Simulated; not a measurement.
# Se2CrK, HSE06: a self-consistent calculation at fixed positions

Program: an electronic-structure code (development build), plane waves with its own PAW datasets. The cell is strained, with displaced atoms. It was generated, and needn't be a real material.

## Input

Lengths are in Å, energies in eV and positions fractional. Keys for the starting density, mixing and convergence are left out.

```yaml
crystal:
  lattice:
    - [0.013814, 3.707601, -0.008644]
    - [3.2042, -1.841836, 0.004142]
    - [-1.061521, 1.866627, -7.212508]
  atoms:
    - { symbol: Se, position: [0.768955, 0.721221, 0.176502] }
    - { symbol: Se, position: [0.239603, 0.250302, 0.817895] }
    - { symbol: Cr, position: [0.479296, 0.976051, 0.014486], spin: 3.0 }
    - { symbol: K, position: [0.999752, 0.500792, 0.506325] }
kpoints:
  mp_grid: { grid: [3, 3, 2], shift: [0, 0, 0] }
magnetization:
  spin_polarized: true
scf:
  occupations: { method: fermi_dirac }
hamiltonian:
  pseudopotentials: { kind: paw }
  xc: hse06
basis:
  ecutwfc: 420
```

## Result

The hybrid ran on the mesh above. Its free energy and density were then corrected to a 6×6×3 mesh, by adding the change that a PBE run showed between the two meshes.

- Free energy: -15860.4047 eV per cell, -3965.1012 eV per atom (its zero depends on the PAW datasets)
- Valence electrons: 55
- k-points at the start of the run: 10
- Spin: collinear
- Total spin moment of the cell: about 3.0 μB

Electrons near each atom are the smooth valence density's integral over a sphere (radii in Å: Se 1.40, Cr 1.40, K 1.40). The spheres may overlap, only waves up to 11 Å⁻¹ are summed, and the values aren't ionic charges. The spin moments are the program's own, from other spheres that don't overlap.

| Atom | Electrons | Spin moment, μB |
|---|---|---|
| Se 1 | 15.31 | -0.09 |
| Se 2 | 15.20 | -0.12 |
| Cr 3 | 13.36 | 2.90 |
| K 4 | 7.93 | -0.01 |

Long-wave Fourier components of the smooth valence density, as its integral over the cell times exp(-iG·r), in electrons:

| h k l | d, Å | Re | Im |
|---|---|---|---|
| 0 0 1 | 7.208 | 17.7 | -0.60 |
| 0 0 2 | 3.604 | 0.54 | -2.86 |
| 1 0 0 | 3.184 | -2.21 | -1.29 |
| 0 1 0 | 3.176 | 2.20 | 1.30 |
| 1 -1 1 | 3.168 | 1.50 | 0.32 |
| 1 0 1 | 3.091 | 6.28 | -0.37 |
| 0 1 -1 | 3.078 | -6.47 | 0.96 |
| 1 -1 0 | 3.066 | 7.08 | -2.38 |
| 1 0 -1 | 2.762 | -31.0 | -1.35 |
| 0 1 1 | 2.761 | 31.1 | 2.22 |
| 1 -1 2 | 2.759 | -29.0 | 3.39 |
| 1 0 2 | 2.589 | 9.95 | 0.20 |
| 0 1 -2 | 2.578 | -10.4 | 1.67 |
| 1 -1 -1 | 2.568 | 7.29 | -1.92 |

This state isn't known to be the ground state.
